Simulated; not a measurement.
# Cs2FeF6Na, r2SCAN +U: a self-consistent calculation at fixed positions

Program: an electronic-structure code (development build), plane waves with its own PAW datasets. The cell is a known structure type with other elements put in, at an estimated volume. It was generated, and needn't be a real material.

## Input

Lengths are in Å, energies in eV and positions fractional. Keys for the starting density, mixing and convergence are left out.

```yaml
crystal:
  lattice:
    - [0.0, 4.498807, 4.498807]
    - [4.498807, 0.0, 4.498807]
    - [4.498807, 4.498807, 0.0]
  atoms:
    - { symbol: Cs, position: [0.75, 0.75, 0.75] }
    - { symbol: Cs, position: [0.25, 0.25, 0.25] }
    - { symbol: Fe, position: [0.0, 0.0, 0.0] }
    - { symbol: F, position: [0.7696, 0.7696, 0.2304] }
    - { symbol: F, position: [0.2304, 0.2304, 0.7696] }
    - { symbol: F, position: [0.2304, 0.7696, 0.7696] }
    - { symbol: F, position: [0.7696, 0.2304, 0.2304] }
    - { symbol: F, position: [0.7696, 0.2304, 0.7696] }
    - { symbol: F, position: [0.2304, 0.7696, 0.2304] }
    - { symbol: Na, position: [0.5, 0.5, 0.5] }
kpoints:
  mp_grid: { grid: [4, 4, 4], shift: [0.0, 0.0, 0.0] }
magnetization:
  spin_polarized: false
scf:
  occupations: { method: fermi_dirac, width: 0.0269 }
  lower_state_search: "off"
hamiltonian:
  pseudopotentials: { kind: paw }
  xc: r2scan
  hubbard:
    projectors: all-electron-ortho-atomic
    sites: [{ species: Fe, l: d, u_eff: 3.17 }]
basis:
  ecutwfc: 500
```

## Result

- Free energy: -22211.1305 eV per cell, -2221.1131 eV per atom (its zero depends on the PAW datasets)
- Energy extrapolated to zero smearing: -22211.0999 eV per cell
- Valence electrons: 85
- k-points at the start of the run: 8
- Spin: not polarised

Electrons near each atom are the smooth valence density's integral over a sphere (radii in Å: Cs 1.40, Fe 1.40, F 0.96, Na 1.40). The spheres may overlap, only waves up to 11 Å⁻¹ are summed, and the values aren't ionic charges.

| Atom | Electrons |
|---|---|
| Cs 1 | 6.69 |
| Cs 2 | 6.69 |
| Fe 3 | 15.28 |
| F 4 | 6.67 |
| F 5 | 6.67 |
| F 6 | 6.67 |
| F 7 | 6.67 |
| F 8 | 6.67 |
| F 9 | 6.67 |
| Na 10 | 8.25 |

Eigenvalues of the Hubbard occupation matrices (for one spin):

- Fe 3 3d: 0.17 0.17 0.90 0.90 0.90

Long-wave Fourier components of the smooth valence density, as the integral over the cell of the density times exp(-iG·r), in electrons:

| h k l | d, Å | Re | Im |
|---|---|---|---|
| 0 0 1 | 5.195 | 10.8 | 0.00 |
| 0 1 0 | 5.195 | 10.8 | 0.00 |
| 1 0 0 | 5.195 | 10.8 | 0.00 |
| 1 1 1 | 5.195 | 10.8 | 0.00 |
| 0 1 1 | 4.499 | 23.3 | 0.00 |
| 1 0 1 | 4.499 | 23.3 | 0.00 |
| 1 1 0 | 4.499 | 23.3 | 0.00 |
| 0 1 -1 | 3.181 | 14.3 | 0.00 |
| 1 0 -1 | 3.181 | 14.3 | 0.00 |
| 1 1 2 | 3.181 | 14.3 | 0.00 |
| 1 2 1 | 3.181 | 14.3 | 0.00 |
| 1 -1 0 | 3.181 | 14.3 | 0.00 |
| 2 1 1 | 3.181 | 14.3 | 0.00 |
| 0 1 2 | 2.713 | 2.96 | 0.00 |

A later search on this cell and these settings reached a state 17 meV per atom lower, so the state above isn't the ground state. Spin polarisation was switched off, and a magnetic state may lie much lower.
